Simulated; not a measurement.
# CoCr2, r2SCAN: a self-consistent calculation at fixed positions

Program: an electronic-structure code (development build), plane waves with its own PAW datasets. The cell is a known structure type with other elements put in, at an estimated volume. It was generated, and needn't be a real material.

## Input

Lengths are in Å, energies in eV and positions fractional. Keys for the starting density, mixing and convergence are left out.

```yaml
crystal:
  lattice:
    - [0.0, 2.754529, 2.754529]
    - [2.754529, 0.0, 2.754529]
    - [2.754529, 2.754529, 0.0]
  atoms:
    - { symbol: Co, position: [0.0, 0.0, 0.0] }
    - { symbol: Cr, position: [0.25, 0.25, 0.25] }
    - { symbol: Cr, position: [0.75, 0.75, 0.75] }
kpoints:
  mp_grid: { grid: [6, 6, 6], shift: [0.0, 0.0, 0.0] }
magnetization:
  spin_polarized: false
scf:
  occupations: { method: fermi_dirac }
  lower_state_search: "off"
hamiltonian:
  pseudopotentials: { kind: paw }
  xc: r2scan
basis:
  ecutwfc: 500
```

## Result

- Free energy: -11893.5948 eV per cell, -3964.5316 eV per atom (its zero depends on the PAW datasets)
- Energy extrapolated to zero smearing: -11893.5069 eV per cell
- Valence electrons: 45
- k-points at the start of the run: 16
- Spin: not polarised

Electrons near each atom are the smooth valence density's integral over a sphere (radii in Å: Co 1.39, Cr 1.40). The spheres may overlap, only waves up to 11 Å⁻¹ are summed, and the values aren't ionic charges.

| Atom | Electrons |
|---|---|
| Co 1 | 17.36 |
| Cr 2 | 13.49 |
| Cr 3 | 13.49 |

Long-wave Fourier components of the smooth valence density, as its integral over the cell times exp(-iG·r), in electrons:

| h k l | d, Å | Re | Im |
|---|---|---|---|
| 0 0 1 | 3.181 | 13.0 | 0.00 |
| 0 1 0 | 3.181 | 13.0 | 0.00 |
| 1 0 0 | 3.181 | 13.0 | 0.00 |
| 1 1 1 | 3.181 | 13.0 | 0.00 |
| 0 1 1 | 2.755 | -5.54 | 0.00 |
| 1 0 1 | 2.755 | -5.54 | 0.00 |
| 1 1 0 | 2.755 | -5.54 | 0.00 |
| 0 1 -1 | 1.948 | 22.0 | 0.00 |
| 1 0 -1 | 1.948 | 22.0 | 0.00 |
| 1 1 2 | 1.948 | 22.0 | 0.00 |
| 1 2 1 | 1.948 | 22.0 | 0.00 |
| 1 -1 0 | 1.948 | 22.0 | 0.00 |
| 2 1 1 | 1.948 | 22.0 | 0.00 |
| 0 1 2 | 1.661 | 7.80 | 0.00 |

This state isn't known to be the ground state.
